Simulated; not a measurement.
# YPd2Si2, r2SCAN with spin-orbit coupling: a self-consistent calculation at fixed positions

Program: an electronic-structure code (development build), plane waves with its own PAW datasets. The cell is strained, with displaced atoms. It was generated, and needn't be a real material.

## Input

Lengths are in Å, energies in eV and positions fractional. Keys for the starting density, mixing and convergence are left out.

```yaml
crystal:
  lattice:
    - [0.013086, 4.140639, 0.001941]
    - [4.146187, 0.013086, 0.017706]
    - [2.058514, 2.074547, -4.973924]
  atoms:
    - { symbol: "Y", position: [0.014902, 0.070743, 0.996315] }
    - { symbol: Pd, position: [0.780387, 0.235619, 0.478929], spin: 1, spin_axis: [0.35682, 0.3596, -0.86218] }
    - { symbol: Pd, position: [0.294856, 0.72604, 0.484924], spin: 1, spin_axis: [0.35682, 0.3596, -0.86218] }
    - { symbol: Si, position: [0.416419, 0.313901, 0.279573] }
    - { symbol: Si, position: [0.647777, 0.647475, 0.693214] }
kpoints:
  mp_grid: { grid: [5, 5, 4], shift: [0.5, 0.5, 0.0] }
magnetization:
  noncollinear: true
  spin_orbit: true
scf:
  occupations: { method: fermi_dirac }
hamiltonian:
  pseudopotentials: { kind: paw_fr }
  xc: r2scan
basis:
  ecutwfc: 500
```

## Result

- Free energy: -19092.8676 eV per cell, -3818.5735 eV per atom (its zero depends on the PAW datasets)
- Energy extrapolated to zero smearing: -19092.8321 eV per cell
- Valence electrons: 55
- k-points at the start of the run: 100
- Spin: spinor wavefunctions, with every site's spin moment under 0.01 μB

Electrons near each atom are the smooth valence density's integral over a sphere (radii in Å: Y 1.40, Pd 1.40, Si 1.40). The spheres may overlap, only waves up to 11 Å⁻¹ are summed, and the values aren't ionic charges.

| Atom | Electrons |
|---|---|
| Y 1 | 8.83 |
| Pd 2 | 17.91 |
| Pd 3 | 17.91 |
| Si 4 | 4.08 |
| Si 5 | 3.98 |

Long-wave Fourier components of the smooth valence density, as its integral over the cell times exp(-iG·r), in electrons:

| h k l | d, Å | Re | Im |
|---|---|---|---|
| 0 0 1 | 4.984 | -23.6 | -3.39 |
| 0 1 0 | 3.840 | 3.34 | -3.26 |
| 1 0 0 | 3.825 | 2.65 | 0.25 |
| 1 0 1 | 3.823 | 6.77 | -0.48 |
| 0 1 1 | 3.817 | 3.78 | -3.24 |
| 1 1 1 | 2.939 | -16.6 | -2.44 |
| 1 -1 0 | 2.921 | -14.9 | 9.12 |
| 0 1 -1 | 2.603 | 6.15 | -1.92 |
| 1 0 -1 | 2.592 | 5.80 | -0.99 |
| 1 0 2 | 2.590 | 3.81 | -0.23 |
| 0 1 2 | 2.582 | 5.16 | -1.29 |
| 1 1 0 | 2.539 | 23.2 | -4.42 |
| 1 -1 1 | 2.526 | 22.5 | -3.12 |
| 1 1 2 | 2.524 | 23.0 | 0.20 |

This state isn't known to be the ground state.
